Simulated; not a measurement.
# Ti2As2Te2, a composed functional: a self-consistent calculation at fixed positions

Program: an electronic-structure code (development build), plane waves with its own PAW datasets. The cell matches entry 4313611 of the Crystallography Open Database, at 1.013 times its volume per atom.

## Input

Lengths are in Å, energies in eV and positions fractional. Keys for the starting density, mixing and convergence are left out.

```yaml
crystal:
  lattice:
    - [0.0, 5.271689, 0.0]
    - [3.588376, 0.0, 0.0]
    - [1.794188, 2.635845, -6.424529]
  atoms:
    - { symbol: Ti, position: [0.11847, 0.61847, 0.76306] }
    - { symbol: Ti, position: [0.88153, 0.38153, 0.23694] }
    - { symbol: As, position: [0.25672, 0.0, 0.0] }
    - { symbol: As, position: [0.74328, 0.0, 0.0] }
    - { symbol: Te, position: [0.29073, 0.29073, 0.41854] }
    - { symbol: Te, position: [0.70927, 0.70927, 0.58146] }
kpoints:
  mp_grid: { grid: [4, 5, 3], shift: [0.5, 0.5, 0.0] }
magnetization:
  spin_polarized: false
scf:
  occupations: { method: fermi_dirac, width: 0.0759 }
  lower_state_search: "off"
hamiltonian:
  pseudopotentials: { kind: paw }
  xc:
    exchange: { pbe: { weight: 1.0, kappa: 0.479, mu: 0.1522 } }
    correlation: lda
basis:
  ecutwfc: 420
```

## Result

- Free energy: -28657.6332 eV per cell, -4776.2722 eV per atom (its zero depends on the PAW datasets)
- Energy extrapolated to zero smearing: -28657.6255 eV per cell
- Valence electrons: 86
- k-points at the start of the run: 30
- Spin: not polarised

Electrons near each atom are the smooth valence density's integral over a sphere (radii in Å: Ti 1.40, As 1.40, Te 1.40). The spheres may overlap, only waves up to 11 Å⁻¹ are summed, and the values aren't ionic charges.

| Atom | Electrons |
|---|---|
| Ti 1 | 10.92 |
| Ti 2 | 10.92 |
| As 3 | 14.18 |
| As 4 | 14.18 |
| Te 5 | 14.23 |
| Te 6 | 14.23 |

Long-wave Fourier components of the smooth valence density, as its integral over the cell times exp(-iG·r), in electrons:

| h k l | d, Å | Re | Im |
|---|---|---|---|
| 0 0 1 | 6.425 | 4.46 | 0.00 |
| 1 0 0 | 4.877 | 6.76 | 0.00 |
| 1 0 1 | 4.877 | 6.76 | 0.00 |
| 0 1 0 | 3.456 | 4.65 | 0.00 |
| 0 1 1 | 3.456 | 4.65 | 0.00 |
| 1 0 2 | 3.324 | 3.65 | 0.00 |
| 1 0 -1 | 3.324 | 3.65 | 0.00 |
| 0 0 2 | 3.212 | 16.2 | 0.00 |
| 1 1 1 | 2.966 | 3.37 | 0.00 |
| 1 -1 0 | 2.966 | 3.36 | 0.00 |
| 0 1 2 | 2.751 | 39.3 | 0.00 |
| 0 1 -1 | 2.751 | 39.3 | 0.00 |
| 1 1 0 | 2.693 | -16.7 | 0.00 |
| 1 1 2 | 2.693 | -16.7 | 0.00 |

This state isn't known to be the ground state.
